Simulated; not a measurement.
# V2Cl2O2, r2SCAN +U: a self-consistent calculation at fixed positions

Program: an electronic-structure code (development build), plane waves with its own PAW datasets. The cell is strained, with displaced atoms. It was generated, and needn't be a real material.

## Input

Lengths are in Å, energies in eV and positions fractional. Keys for the starting density, mixing and convergence are left out.

```yaml
crystal:
  lattice:
    - [3.771875, -0.055516, 0.011848]
    - [-0.048466, 3.300938, -0.023814]
    - [0.024792, -0.057082, 8.012276]
  atoms:
    - { symbol: V, position: [0.026103, 0.479448, 0.126371] }
    - { symbol: V, position: [0.487294, 0.980292, 0.894362] }
    - { symbol: Cl, position: [0.9803, 0.047292, 0.32737] }
    - { symbol: Cl, position: [0.471966, 0.511051, 0.688614] }
    - { symbol: O, position: [0.989099, 0.008111, 0.937091] }
    - { symbol: O, position: [0.526161, 0.475255, 0.055372] }
kpoints:
  mp_grid: { grid: [5, 6, 3], shift: [0.0, 0.5, 0.0] }
magnetization:
  spin_polarized: true
scf:
  occupations: { method: fermi_dirac }
hamiltonian:
  pseudopotentials: { kind: paw }
  xc: r2scan
  hubbard:
    projectors: all-electron-ortho-atomic
    sites: [{ species: V, l: d, u_eff: 4.97 }]
basis:
  ecutwfc: 500
```

## Result

- Free energy: -9140.4707 eV per cell, -1523.4118 eV per atom (its zero depends on the PAW datasets)
- Energy extrapolated to zero smearing: -9140.4707 eV per cell
- Valence electrons: 52
- k-points at the start of the run: 45
- Spin: collinear
- Total spin moment of the cell: about 4.0 μB

Electrons near each atom are the smooth valence density's integral over a sphere (radii in Å: V 1.40, Cl 1.28, O 0.95). The spheres may overlap, only waves up to 11 Å⁻¹ are summed, and the values aren't ionic charges. The spin moments are the program's own, from other spheres that don't overlap.

| Atom | Electrons | Spin moment, μB |
|---|---|---|
| V 1 | 12.41 | 1.57 |
| V 2 | 12.66 | 1.52 |
| Cl 3 | 6.36 | -0.01 |
| Cl 4 | 6.35 | -0.01 |
| O 5 | 5.83 | -0.01 |
| O 6 | 5.85 | -0.02 |

Long-wave Fourier components of the smooth valence density, as its integral over the cell times exp(-iG·r), in electrons:

| h k l | d, Å | Re | Im |
|---|---|---|---|
| 0 0 1 | 8.011 | 23.1 | -0.56 |
| 0 0 2 | 4.006 | 3.64 | 0.67 |
| 1 0 0 | 3.771 | -0.01 | -1.33 |
| 1 0 1 | 3.419 | -0.56 | -16.1 |
| 1 0 -1 | 3.404 | -1.91 | 15.1 |
| 0 1 0 | 3.300 | -0.10 | -1.95 |
| 0 1 -1 | 3.066 | 3.19 | -8.15 |
| 0 1 1 | 3.036 | -2.26 | 7.28 |
| 1 0 2 | 2.754 | -2.88 | -4.03 |
| 1 0 -2 | 2.737 | -0.74 | 5.60 |
| 0 0 3 | 2.671 | 0.66 | 1.13 |
| 0 1 -2 | 2.565 | 3.35 | -23.6 |
| 0 1 2 | 2.529 | 0.83 | 23.2 |
| 1 -1 0 | 2.520 | -1.35 | 3.35 |

This state isn't known to be the ground state.
